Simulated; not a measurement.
# O5Ga2In2, PBE: a self-consistent calculation at fixed positions

Program: an electronic-structure code (development build), plane waves with its own PAW datasets. The cell is a crystal's, with a point defect. It was generated, and needn't be a real material.

## Input

Lengths are in Å, energies in eV and positions fractional. Keys for the starting density, mixing and convergence are left out.

```yaml
crystal:
  lattice:
    - [1.589547, 2.779061, 0.001194]
    - [-1.605171, 2.788081, 0.003205]
    - [-0.007314, 0.009237, 11.686825]
  atoms:
    - { symbol: O, position: [0.329138, 0.233195, 0.095027] }
    - { symbol: O, position: [0.685868, 0.652192, 0.576549] }
    - { symbol: O, position: [0.247763, 0.331519, 0.418279] }
    - { symbol: O, position: [0.686057, 0.639596, 0.920263] }
    - { symbol: O, position: [0.05366, 0.95894, 0.744061] }
    - { symbol: Ga, position: [0.395753, 0.329428, 0.255582] }
    - { symbol: Ga, position: [0.738936, 0.704821, 0.765769] }
    - { symbol: In, position: [0.875992, 0.05175, 0.999954] }
    - { symbol: In, position: [0.990988, 0.044971, 0.478553] }
kpoints:
  mp_grid: { grid: [6, 6, 2], shift: [0.0, 0.0, 0.0] }
magnetization:
  spin_polarized: false
scf:
  occupations: { method: gaussian, width: 0.0986 }
  lower_state_search: "off"
hamiltonian:
  pseudopotentials: { kind: paw }
  xc: pbe
basis:
  ecutwfc: 420
```

## Result

- Free energy: -21592.8114 eV per cell, -2399.2013 eV per atom (its zero depends on the PAW datasets)
- Energy extrapolated to zero smearing: -21592.8094 eV per cell
- Valence electrons: 82
- k-points at the start of the run: 40
- Spin: not polarised

Electrons near each atom are the smooth valence density's integral over a sphere (radii in Å: O 0.95, Ga 1.40, In 1.40). The spheres may overlap, only waves up to 11 Å⁻¹ are summed, and the values aren't ionic charges.

| Atom | Electrons |
|---|---|
| O 1 | 5.81 |
| O 2 | 5.72 |
| O 3 | 6.02 |
| O 4 | 5.92 |
| O 5 | 5.90 |
| Ga 6 | 12.26 |
| Ga 7 | 13.77 |
| In 8 | 12.35 |
| In 9 | 12.70 |

Long-wave Fourier components of the smooth valence density, as its integral over the cell times exp(-iG·r), in electrons:

| h k l | d, Å | Re | Im |
|---|---|---|---|
| 0 0 1 | 11.687 | 0.29 | 3.50 |
| 0 0 2 | 5.843 | 4.27 | 5.08 |
| 0 0 3 | 3.896 | -2.15 | -7.88 |
| 0 0 4 | 2.922 | 26.4 | 0.45 |
| 1 1 0 | 2.784 | -3.80 | 2.89 |
| 0 1 0 | 2.778 | 4.18 | -3.48 |
| 1 0 0 | 2.764 | 3.33 | 7.17 |
| 1 1 1 | 2.709 | 15.8 | 2.08 |
| 1 1 -1 | 2.707 | -17.9 | 4.66 |
| 0 1 1 | 2.704 | -22.6 | 3.54 |
| 0 1 -1 | 2.701 | 25.9 | -2.95 |
| 1 0 -1 | 2.690 | 16.4 | -2.71 |
| 1 0 1 | 2.690 | -23.4 | 14.8 |
| 1 1 2 | 2.514 | 11.5 | -5.38 |

This state isn't known to be the ground state.
